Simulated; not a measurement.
# EuSe, LDA with spin-orbit coupling: a self-consistent calculation at fixed positions

Program: an electronic-structure code (development build), plane waves with its own PAW datasets. The cell is a known structure type with other elements put in, then strained and with its atoms displaced. It was generated, and needn't be a real material.

## Input

Lengths are in Å, energies in eV and positions fractional. Keys for the starting density, mixing and convergence are left out.

```yaml
crystal:
  lattice:
    - [0.002998, 3.164452, 3.063062]
    - [3.14623, -0.030203, 3.096263]
    - [3.136483, 3.187906, -0.020457]
  atoms:
    - { symbol: Eu, position: [0.01201, 0.985352, 0.984479], spin: 7, spin_axis: [0.70133, 0.71283, -0.00457] }
    - { symbol: Se, position: [0.469079, 0.528634, 0.497393] }
kpoints:
  mp_grid: { grid: [5, 5, 5], shift: [0.5, 0.0, 0.0] }
magnetization:
  noncollinear: true
  spin_orbit: true
scf:
  occupations: { method: fermi_dirac }
hamiltonian:
  pseudopotentials: { kind: paw_fr }
  xc: lda
basis:
  ecutwfc: 420
```

## Result

- Free energy: -13961.9056 eV per cell, -6980.9528 eV per atom (its zero depends on the PAW datasets)
- Energy extrapolated to zero smearing: -13961.8811 eV per cell
- Valence electrons: 33
- k-points at the start of the run: 125
- Spin: spinor wavefunctions
- Total spin moment of the cell: about (-2.5, 6.4, 0.5) μB

Electrons near each atom are the smooth valence density's integral over a sphere (radii in Å: Eu 1.40, Se 1.40). The spheres may overlap, only waves up to 11 Å⁻¹ are summed, and the values aren't ionic charges. The spin moments are the program's own, under a smooth weight round each atom that overlaps its neighbours', so an atom can show some of a neighbour's spin and they needn't add up to the total.

| Atom | Electrons | Spin moment (x, y, z), μB |
|---|---|---|
| Eu 1 | 14.76 | -2.29, 5.94, 0.49 |
| Se 2 | 15.05 | 0.01, -0.03, 0.00 |

Long-wave Fourier components of the smooth valence density, as its integral over the cell times exp(-iG·r), in electrons:

| h k l | d, Å | Re | Im |
|---|---|---|---|
| 0 1 0 | 3.653 | -0.82 | 3.25 |
| 0 0 1 | 3.638 | -1.03 | 0.90 |
| 1 1 1 | 3.607 | -1.05 | 0.91 |
| 1 0 0 | 3.602 | -0.78 | -3.21 |
| 1 0 1 | 3.191 | 21.4 | 2.61 |
| 0 1 1 | 3.140 | 21.0 | 0.06 |
| 1 1 0 | 3.090 | 21.1 | 0.33 |
| 1 -1 0 | 2.240 | 15.1 | 1.98 |
| 0 1 -1 | 2.239 | 15.6 | -1.72 |
| 1 1 2 | 2.236 | 15.6 | 1.90 |
| 1 2 1 | 2.207 | 15.3 | 0.16 |
| 2 1 1 | 2.201 | 15.2 | 2.17 |
| 1 0 -1 | 2.198 | 15.2 | 0.31 |
| 1 -1 1 | 1.927 | -1.19 | -3.24 |

This state isn't known to be the ground state.
